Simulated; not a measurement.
# Sn4Sr2Cu2, a composed functional: a self-consistent calculation at fixed positions

Program: an electronic-structure code (development build), plane waves with its own PAW datasets. The cell is strained, with displaced atoms. It was generated, and needn't be a real material.

## Input

Lengths are in Å, energies in eV and positions fractional. Keys for the starting density, mixing and convergence are left out.

```yaml
crystal:
  lattice:
    - [4.572524, 0.0247, 0.049386]
    - [2.23343, -9.797675, -0.03772]
    - [-0.048846, -0.02886, -4.636824]
  atoms:
    - { symbol: Sn, position: [0.040549, 0.917215, 0.759868] }
    - { symbol: Sn, position: [0.958848, 0.081852, 0.238407] }
    - { symbol: Sr, position: [0.39166, 0.229494, 0.753544] }
    - { symbol: Sr, position: [0.61283, 0.781975, 0.228322] }
    - { symbol: Sn, position: [0.754616, 0.474313, 0.754807] }
    - { symbol: Sn, position: [0.239727, 0.485566, 0.2527] }
    - { symbol: Cu, position: [0.183087, 0.655136, 0.742066] }
    - { symbol: Cu, position: [0.827862, 0.349589, 0.238945] }
kpoints:
  mp_grid: { grid: [4, 2, 4], shift: [0.0, 0.5, 0.0] }
magnetization:
  spin_polarized: false
scf:
  occupations: { method: methfessel_paxton, width: 0.175 }
  lower_state_search: "off"
hamiltonian:
  pseudopotentials: { kind: paw }
  xc: { exchange: pbe, correlation: pbe }
basis:
  ecutwfc: 420
```

## Result

- Free energy: -44438.6021 eV per cell, -5554.8253 eV per atom (its zero depends on the PAW datasets)
- Energy extrapolated to zero smearing: -44438.6027 eV per cell
- Valence electrons: 114
- k-points at the start of the run: 16
- Spin: not polarised

Electrons near each atom are the smooth valence density's integral over a sphere (radii in Å: Sn 1.40, Sr 1.40, Cu 1.40). The spheres may overlap, only waves up to 11 Å⁻¹ are summed, and the values aren't ionic charges.

| Atom | Electrons |
|---|---|
| Sn 1 | 12.36 |
| Sn 2 | 12.34 |
| Sr 3 | 8.04 |
| Sr 4 | 8.00 |
| Sn 5 | 12.32 |
| Sn 6 | 12.30 |
| Cu 7 | 18.40 |
| Cu 8 | 18.67 |

Long-wave Fourier components of the smooth valence density, as its integral over the cell times exp(-iG·r), in electrons:

| h k l | d, Å | Re | Im |
|---|---|---|---|
| 0 1 0 | 9.809 | -21.4 | -3.04 |
| 0 2 0 | 4.904 | 7.83 | 6.90 |
| 0 0 1 | 4.636 | 3.02 | 0.12 |
| 1 0 0 | 4.463 | 26.0 | -0.32 |
| 1 1 0 | 4.442 | 26.4 | -0.21 |
| 0 1 1 | 4.212 | -23.0 | -0.97 |
| 0 1 -1 | 4.171 | 25.1 | -1.00 |
| 1 -1 0 | 3.765 | -13.4 | 0.87 |
| 1 2 0 | 3.728 | -12.3 | 1.51 |
| 0 2 1 | 3.390 | 15.3 | 0.39 |
| 0 2 -1 | 3.348 | -15.5 | 3.50 |
| 0 3 0 | 3.270 | 8.78 | -7.17 |
| 1 0 -1 | 3.254 | -19.7 | 3.79 |
| 1 1 -1 | 3.236 | 20.6 | -6.41 |

This state isn't known to be the ground state.
